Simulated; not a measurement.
# Li2Ru2, PBEsol: a self-consistent calculation at fixed positions

Program: an electronic-structure code (development build), plane waves with its own PAW datasets. The cell is a known structure type with other elements put in, at an estimated volume. It was generated, and needn't be a real material.

## Input

Lengths are in Å, energies in eV and positions fractional. Keys for the starting density, mixing and convergence are left out.

```yaml
crystal:
  lattice:
    - [2.29892283, 2.29892283, 4.59784566]
    - [4.59784566, 2.29892283, 2.29892283]
    - [2.29892283, 4.59784566, 2.29892283]
  atoms:
    - { symbol: Li, position: [0.0, 0.0, 0.0] }
    - { symbol: Li, position: [0.5, 0.5, 0.5] }
    - { symbol: Ru, position: [0.25, 0.25, 0.25], spin: 2, spin_axis: [0.42426, 0.70711, 0.56569] }
    - { symbol: Ru, position: [0.75, 0.75, 0.75], spin: 2, spin_axis: [-0.31623, -0.94868, 0.0] }
kpoints:
  mp_grid: { grid: [6, 6, 6], shift: [0.5, 0.5, 0.5] }
magnetization:
  noncollinear: true
  spin_orbit: false
scf:
  occupations: { method: fermi_dirac }
hamiltonian:
  pseudopotentials: { kind: paw }
  xc: pbesol
basis:
  ecutwfc: 420
```

## Result

- Free energy: -12034.4782 eV per cell, -3008.6195 eV per atom (its zero depends on the PAW datasets)
- Energy extrapolated to zero smearing: -12034.4031 eV per cell
- Valence electrons: 38
- k-points at the start of the run: 28
- Spin: spinor wavefunctions, with every site's spin moment under 0.01 μB

Electrons near each atom are the smooth valence density's integral over a sphere (radii in Å: Li 1.40, Ru 1.40). The spheres may overlap, only waves up to 11 Å⁻¹ are summed, and the values aren't ionic charges.

| Atom | Electrons |
|---|---|
| Li 1 | 4.31 |
| Li 2 | 4.31 |
| Ru 3 | 14.91 |
| Ru 4 | 14.91 |

Long-wave Fourier components of the smooth valence density, as its integral over the cell times exp(-iG·r), in electrons:

| h k l | d, Å | Re | Im |
|---|---|---|---|
| 0 1 1 | 2.655 | -13.4 | 0.00 |
| 1 0 1 | 2.655 | -13.4 | 0.00 |
| 1 1 0 | 2.655 | -13.4 | 0.00 |
| 2 2 2 | 2.655 | -13.4 | 0.00 |
| 1 1 2 | 2.299 | 17.4 | 0.00 |
| 1 2 1 | 2.299 | 17.4 | 0.00 |
| 2 1 1 | 2.299 | 17.4 | 0.00 |
| 3 2 3 | 1.626 | 10.3 | 0.00 |
| 0 1 -1 | 1.626 | 10.3 | 0.00 |
| 1 0 -1 | 1.626 | 10.3 | 0.00 |
| 1 -1 0 | 1.626 | 10.3 | 0.00 |
| 3 3 2 | 1.626 | 10.3 | 0.00 |
| 2 3 3 | 1.626 | 10.3 | 0.00 |
| 0 0 2 | 1.386 | -2.72 | 0.00 |

This state isn't known to be the ground state.
